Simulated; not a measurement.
# O8W3Li4, a composed functional: a self-consistent calculation at fixed positions

Program: an electronic-structure code (development build), plane waves with its own PAW datasets. The system is an isolated atom, molecule or cluster in a periodic box.

## Input

Lengths are in Å, energies in eV and positions fractional. Keys for the starting density, mixing and convergence are left out.

```yaml
crystal:
  lattice:
    - [16.123134, 0.0, 0.0]
    - [0.0, 16.175424, 0.0]
    - [0.0, 0.0, 16.763273]
  atoms:
    - { symbol: O, position: [0.556683788, 0.374641355, 0.506562285] }
    - { symbol: W, position: [0.387682066, 0.374424729, 0.372127044], spin: 1 }
    - { symbol: O, position: [0.489182956, 0.39909461, 0.368985708] }
    - { symbol: Li, position: [0.640137218, 0.361440289, 0.576437716] }
    - { symbol: W, position: [0.515116373, 0.467980854, 0.473422076], spin: 1 }
    - { symbol: O, position: [0.504607102, 0.556585984, 0.399663344] }
    - { symbol: Li, position: [0.359862782, 0.451464327, 0.586119367] }
    - { symbol: O, position: [0.52623482, 0.531489616, 0.556087901] }
    - { symbol: O, position: [0.410875515, 0.446082697, 0.475954653] }
    - { symbol: O, position: [0.44638633, 0.432666427, 0.6538793] }
    - { symbol: W, position: [0.606261558, 0.56335801, 0.3461207], spin: 1 }
    - { symbol: O, position: [0.623316795, 0.478492692, 0.418796432] }
    - { symbol: Li, position: [0.62800644, 0.358699446, 0.405700338] }
    - { symbol: Li, position: [0.57618506, 0.636357612, 0.549304425] }
    - { symbol: O, position: [0.631641452, 0.641300554, 0.451765708] }
kpoints:
  mp_grid: { grid: [1, 1, 1], shift: [0.0, 0.0, 0.0] }
magnetization:
  spin_polarized: true
scf:
  occupations: { method: fermi_dirac }
hamiltonian:
  pseudopotentials: { kind: paw }
  xc: { exchange: r2scan, correlation: pbesol }
basis:
  ecutwfc: 500
```

## Result

- Free energy: -36597.6141 eV per cell, -2439.8409 eV per atom (its zero depends on the PAW datasets)
- Energy extrapolated to zero smearing: -36597.5806 eV per cell
- Valence electrons: 102
- k-points at the start of the run: 1
- Spin: collinear
- Total spin moment of the cell: about 6.0 μB

Electrons near each atom are the smooth valence density's integral over a sphere (radii in Å: O 0.95, W 1.40, Li 1.40). The spheres may overlap, only waves up to 11 Å⁻¹ are summed, and the values aren't ionic charges. The spin moments are the program's own, from other spheres that don't overlap.

| Atom | Electrons | Spin moment, μB |
|---|---|---|
| O 1 | 5.93 | 0.00 |
| W 2 | 12.83 | 0.45 |
| O 3 | 5.96 | 0.01 |
| Li 4 | 2.81 | 0.00 |
| W 5 | 14.65 | 0.04 |
| O 6 | 5.88 | 0.02 |
| Li 7 | 3.08 | 0.00 |
| O 8 | 5.85 | 0.04 |
| O 9 | 5.96 | 0.04 |
| O 10 | 5.39 | 0.77 |
| W 11 | 12.63 | 0.85 |
| O 12 | 5.91 | 0.04 |
| Li 13 | 2.82 | 0.00 |
| Li 14 | 3.15 | 0.00 |
| O 15 | 5.53 | -0.06 |

Long-wave Fourier components of the smooth valence density, as its integral over the cell times exp(-iG·r), in electrons:

| h k l | d, Å | Re | Im |
|---|---|---|---|
| 0 0 1 | 16.763 | -81.3 | -27.6 |
| 0 1 0 | 16.175 | -85.2 | -14.9 |
| 1 0 0 | 16.123 | -85.6 | 10.2 |
| 0 1 1 | 11.640 | 65.8 | 33.8 |
| 0 1 -1 | 11.640 | 70.0 | -10.5 |
| 1 0 1 | 11.620 | 74.3 | 12.3 |
| 1 0 -1 | 11.620 | 63.0 | -30.7 |
| 1 1 0 | 11.419 | 60.4 | 4.44 |
| 1 -1 0 | 11.419 | 83.9 | -21.5 |
| 1 1 1 | 9.438 | -54.5 | -13.9 |
| 1 1 -1 | 9.438 | -45.5 | 7.62 |
| 1 -1 1 | 9.438 | -74.0 | -6.52 |
| 1 -1 -1 | 9.438 | -57.9 | 41.2 |
| 0 0 2 | 8.382 | 35.8 | 36.9 |

This state isn't known to be the ground state.
